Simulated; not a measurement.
# Ir4Ce2Ge4, r2SCAN: a self-consistent calculation at fixed positions

Program: an electronic-structure code (development build), plane waves with its own PAW datasets. The cell is a known structure type with other elements put in, then strained and with its atoms displaced. It was generated, and needn't be a real material.

## Input

Lengths are in Å, energies in eV and positions fractional. Keys for the starting density, mixing and convergence are left out.

```yaml
crystal:
  lattice:
    - [4.176866, -0.002116, 0.014464]
    - [-0.002116, 4.243758, -0.011436]
    - [0.032292, -0.025531, 9.395102]
  atoms:
    - { symbol: Ir, position: [0.964734, 0.520083, 0.641717] }
    - { symbol: Ir, position: [0.502373, 0.002808, 0.371552] }
    - { symbol: Ce, position: [0.04697, 0.47552, 0.229372] }
    - { symbol: Ce, position: [0.471047, 0.98795, 0.77606] }
    - { symbol: Ge, position: [0.008598, 0.937213, 0.503643] }
    - { symbol: Ge, position: [0.522069, 0.497306, 0.487783] }
    - { symbol: Ir, position: [0.987961, 0.022483, 0.00129] }
    - { symbol: Ir, position: [0.505057, 0.556921, 0.974404] }
    - { symbol: Ge, position: [0.981348, 0.550398, 0.889641] }
    - { symbol: Ge, position: [0.490179, 0.992289, 0.115805] }
kpoints:
  mp_grid: { grid: [4, 4, 2], shift: [0.5, 0.5, 0.5] }
magnetization:
  spin_polarized: false
scf:
  occupations: { method: fermi_dirac }
  lower_state_search: standard
hamiltonian:
  pseudopotentials: { kind: paw }
  xc: r2scan
basis:
  ecutwfc: 500
```

## Result

- Free energy: -78189.5202 eV per cell, -7818.9520 eV per atom (its zero depends on the PAW datasets)
- Energy extrapolated to zero smearing: -78189.3604 eV per cell
- Valence electrons: 148
- k-points at the start of the run: 16
- Spin: not polarised

Electrons near each atom are the smooth valence density's integral over a sphere (radii in Å: Ir 1.40, Ce 1.40, Ge 1.40). The spheres may overlap, only waves up to 11 Å⁻¹ are summed, and the values aren't ionic charges.

| Atom | Electrons |
|---|---|
| Ir 1 | 16.44 |
| Ir 2 | 16.43 |
| Ce 3 | 9.41 |
| Ce 4 | 9.51 |
| Ge 5 | 13.65 |
| Ge 6 | 13.58 |
| Ir 7 | 16.60 |
| Ir 8 | 16.75 |
| Ge 9 | 14.53 |
| Ge 10 | 13.98 |

Long-wave Fourier components of the smooth valence density, as its integral over the cell times exp(-iG·r), in electrons:

| h k l | d, Å | Re | Im |
|---|---|---|---|
| 0 0 1 | 9.395 | 7.37 | 2.21 |
| 0 0 2 | 4.697 | 34.8 | 6.03 |
| 0 1 0 | 4.244 | 0.57 | 11.9 |
| 1 0 0 | 4.177 | -0.53 | 2.62 |
| 0 1 -1 | 3.875 | 6.76 | 21.1 |
| 0 1 1 | 3.860 | -4.33 | -19.8 |
| 1 0 1 | 3.826 | -2.95 | 17.6 |
| 1 0 -1 | 3.807 | 4.78 | -20.3 |
| 0 1 -2 | 3.158 | 4.00 | 7.24 |
| 0 1 2 | 3.140 | -0.80 | 5.47 |
| 1 0 2 | 3.132 | -0.32 | -5.32 |
| 0 0 3 | 3.132 | 2.48 | 1.63 |
| 1 0 -2 | 3.111 | -0.22 | 12.8 |
| 1 -1 0 | 2.978 | -8.67 | -6.53 |

This state isn't known to be the ground state.
